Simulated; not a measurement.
# FNi3, PBE: a self-consistent calculation at fixed positions

Program: an electronic-structure code (development build), plane waves with its own PAW datasets. The cell is a known structure type with other elements put in, at an estimated volume. It was generated, and needn't be a real material.

## Input

Lengths are in Å, energies in eV and positions fractional. Keys for the starting density, mixing and convergence are left out.

```yaml
crystal:
  lattice:
    - [3.66327481, 0.0, 0.0]
    - [0.0, 3.66327481, 0.0]
    - [0.0, 0.0, 3.66327481]
  atoms:
    - { symbol: F, position: [0.0, 0.0, 0.0] }
    - { symbol: Ni, position: [0.5, 0.0, 0.0], spin: 2, spin_axis: [1.0, 0.0, 0.0] }
    - { symbol: Ni, position: [0.0, 0.5, 0.0], spin: 2, spin_axis: [1.0, 0.0, 0.0] }
    - { symbol: Ni, position: [0.0, 0.0, 0.5], spin: 2, spin_axis: [1.0, 0.0, 0.0] }
kpoints:
  mp_grid: { grid: [5, 5, 5], shift: [0.5, 0.5, 0.5] }
magnetization:
  noncollinear: true
  spin_orbit: false
  spin_spiral: { q: [0.0, 0.0, 0.0] }
scf:
  occupations: { method: fermi_dirac, width: 0.0646 }
hamiltonian:
  pseudopotentials: { kind: paw }
  xc: pbe
basis:
  ecutwfc: 420
```

## Result

- Free energy: -18320.2041 eV per cell, -4580.0510 eV per atom (its zero depends on the PAW datasets)
- Energy extrapolated to zero smearing: -18320.1732 eV per cell
- Valence electrons: 61
- k-points at the start of the run: 10
- Spin: spinor wavefunctions

Electrons near each atom are the smooth valence density's integral over a sphere (radii in Å: F 0.96, Ni 1.38). The spheres may overlap, only waves up to 11 Å⁻¹ are summed, and the values aren't ionic charges. The spin moments are the program's own, under a smooth weight round each atom that overlaps its neighbours', so an atom can show some of a neighbour's spin and they needn't add up to the total. Each is in the spiral's frame at its atom.

| Atom | Electrons | Spin moment (x, y, z), μB |
|---|---|---|
| F 1 | 7.03 | 0.28, 0.00, 0.00 |
| Ni 2 | 18.21 | 0.52, 0.00, 0.00 |
| Ni 3 | 18.21 | 0.52, 0.00, 0.00 |
| Ni 4 | 18.21 | 0.52, 0.00, 0.00 |

Long-wave Fourier components of the smooth valence density, as its integral over the cell times exp(-iG·r), in electrons:

| h k l | d, Å | Re | Im |
|---|---|---|---|
| 0 0 1 | 3.663 | 20.3 | 0.00 |
| 0 1 0 | 3.663 | 20.3 | 0.00 |
| 1 0 0 | 3.663 | 20.3 | 0.00 |
| 0 1 1 | 2.590 | -7.85 | 0.00 |
| 0 1 -1 | 2.590 | -7.85 | 0.00 |
| 1 0 1 | 2.590 | -7.85 | 0.00 |
| 1 0 -1 | 2.590 | -7.85 | 0.00 |
| 1 1 0 | 2.590 | -7.85 | 0.00 |
| 1 -1 0 | 2.590 | -7.85 | 0.00 |
| 1 1 1 | 2.115 | -28.9 | 0.00 |
| 1 1 -1 | 2.115 | -28.9 | 0.00 |
| 1 -1 1 | 2.115 | -28.9 | 0.00 |
| 1 -1 -1 | 2.115 | -28.9 | 0.00 |
| 0 0 2 | 1.832 | 32.9 | 0.00 |

This state isn't known to be the ground state.
